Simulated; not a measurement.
# F2Pb, HSE06 with spin-orbit coupling: a self-consistent calculation at fixed positions

Program: an electronic-structure code (development build), plane waves with its own PAW datasets. The cell is strained, with displaced atoms. It was generated, and needn't be a real material.

## Input

Lengths are in Å, energies in eV and positions fractional. Keys for the starting density, mixing and convergence are left out.

```yaml
crystal:
  lattice:
    - [-0.010043, 3.093485, 3.063067]
    - [3.080555, 0.063419, 2.989605]
    - [3.118729, 3.058197, 0.025245]
  atoms:
    - { symbol: F, position: [0.256736, 0.257243, 0.244579] }
    - { symbol: F, position: [0.7311, 0.781279, 0.732576] }
    - { symbol: Pb, position: [0.947139, 0.997071, 0.039493] }
kpoints:
  mp_grid: { grid: [3, 3, 3], shift: [0, 0, 0] }
magnetization:
  noncollinear: true
  spin_orbit: true
scf:
  occupations: { method: fermi_dirac }
hamiltonian:
  pseudopotentials: { kind: paw_fr }
  xc: hse06
basis:
  ecutwfc: 420
```

## Result

The hybrid ran on the mesh above. Its free energy and density were then corrected to a 5×5×5 mesh, by adding the change that a PBE run showed between the two meshes.

- Free energy: -13537.9751 eV per cell, -4512.6584 eV per atom (its zero depends on the PAW datasets)
- Valence electrons: 28
- k-points at the start of the run: 14
- Spin: spinor wavefunctions, with every site's spin moment under 0.01 μB

Electrons near each atom are the smooth valence density's integral over a sphere (radii in Å: F 0.96, Pb 1.40). The spheres may overlap, only waves up to 11 Å⁻¹ are summed, and the values aren't ionic charges.

| Atom | Electrons |
|---|---|
| F 1 | 6.70 |
| F 2 | 6.70 |
| Pb 3 | 11.67 |

Long-wave Fourier components of the smooth valence density, as its integral over the cell times exp(-iG·r), in electrons:

| h k l | d, Å | Re | Im |
|---|---|---|---|
| 1 0 0 | 3.572 | 7.24 | 2.74 |
| 1 1 1 | 3.556 | 9.12 | 0.86 |
| 0 0 1 | 3.515 | 7.86 | -2.08 |
| 0 1 0 | 3.458 | 9.36 | 0.03 |
| 0 1 1 | 3.104 | -3.82 | -1.18 |
| 1 0 1 | 3.043 | -3.54 | -0.59 |
| 1 1 0 | 3.012 | -4.07 | 3.48 |
| 1 1 2 | 2.183 | 13.7 | -0.19 |
| 1 0 -1 | 2.179 | 13.0 | 2.44 |
| 2 1 1 | 2.177 | 13.2 | 2.34 |
| 1 -1 0 | 2.163 | 13.2 | 2.88 |
| 1 2 1 | 2.145 | 13.4 | -0.54 |
| 0 1 -1 | 2.107 | 12.8 | -0.37 |
| 1 -1 -1 | 1.873 | 4.12 | 2.12 |

This state isn't known to be the ground state.
